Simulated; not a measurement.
# B4Pd4Ir4, BLYP: a self-consistent calculation at fixed positions

Program: an electronic-structure code (development build), plane waves with its own PAW datasets. The cell is strained, with displaced atoms. It was generated, and needn't be a real material.

## Input

Lengths are in Å, energies in eV and positions fractional. Keys for the starting density, mixing and convergence are left out.

```yaml
crystal:
  lattice:
    - [-0.087141, 4.417942, 3.380994]
    - [0.270725, -4.364166, 3.309755]
    - [5.015696, -0.233566, -3.204921]
  atoms:
    - { symbol: B, position: [0.708793, 0.302986, 0.983402] }
    - { symbol: B, position: [0.384931, 0.747322, 0.04007] }
    - { symbol: B, position: [0.52161, 0.618483, 0.54687] }
    - { symbol: B, position: [0.044653, 0.980841, 0.439361] }
    - { symbol: Pd, position: [0.871394, 0.526963, 0.745516] }
    - { symbol: Pd, position: [0.808792, 0.151524, 0.303542] }
    - { symbol: Pd, position: [0.886816, 0.038881, 0.767608] }
    - { symbol: Pd, position: [0.329545, 0.111531, 0.253641] }
    - { symbol: Ir, position: [0.630809, 0.566648, 0.26847] }
    - { symbol: Ir, position: [0.357781, 0.383625, 0.706382] }
    - { symbol: Ir, position: [0.155468, 0.600862, 0.219992] }
    - { symbol: Ir, position: [0.367748, 0.917456, 0.747241] }
kpoints:
  mp_grid: { grid: [4, 4, 4], shift: [0.0, 0.5, 0.0] }
magnetization:
  spin_polarized: false
scf:
  occupations: { method: gaussian, width: 0.042 }
  lower_state_search: "off"
hamiltonian:
  pseudopotentials: { kind: paw }
  xc: blyp
basis:
  ecutwfc: 420
```

## Result

- Free energy: -76418.3376 eV per cell, -6368.1948 eV per atom (its zero depends on the PAW datasets)
- Energy extrapolated to zero smearing: -76418.3344 eV per cell
- Valence electrons: 152
- k-points at the start of the run: 32
- Spin: not polarised

Electrons near each atom are the smooth valence density's integral over a sphere (radii in Å: B 1.15, Pd 1.40, Ir 1.40). The spheres may overlap, only waves up to 11 Å⁻¹ are summed, and the values aren't ionic charges.

| Atom | Electrons |
|---|---|
| B 1 | 3.17 |
| B 2 | 3.15 |
| B 3 | 3.58 |
| B 4 | 3.28 |
| Pd 5 | 17.63 |
| Pd 6 | 17.80 |
| Pd 7 | 17.42 |
| Pd 8 | 17.60 |
| Ir 9 | 16.44 |
| Ir 10 | 16.37 |
| Ir 11 | 16.30 |
| Ir 12 | 16.26 |

Long-wave Fourier components of the smooth valence density, as its integral over the cell times exp(-iG·r), in electrons:

| h k l | d, Å | Re | Im |
|---|---|---|---|
| 0 0 1 | 5.089 | -6.97 | 0.11 |
| 0 1 0 | 4.864 | -1.96 | -9.89 |
| 1 0 -1 | 4.755 | 4.73 | -9.81 |
| 1 0 0 | 4.735 | -1.63 | -0.09 |
| 0 1 -1 | 4.507 | 3.91 | 1.67 |
| 1 -1 0 | 4.380 | -4.05 | -4.11 |
| 1 -1 -1 | 3.462 | -6.54 | -5.39 |
| 1 1 -1 | 3.341 | -3.01 | 6.61 |
| 1 -1 1 | 3.193 | -8.34 | 3.10 |
| 0 1 1 | 2.981 | -4.22 | 6.33 |
| 1 0 -2 | 2.874 | 13.9 | -4.86 |
| 1 1 0 | 2.868 | 6.53 | -4.39 |
| 1 0 1 | 2.861 | -0.79 | 3.92 |
| 0 1 -2 | 2.738 | -6.05 | -5.10 |

This state isn't known to be the ground state.
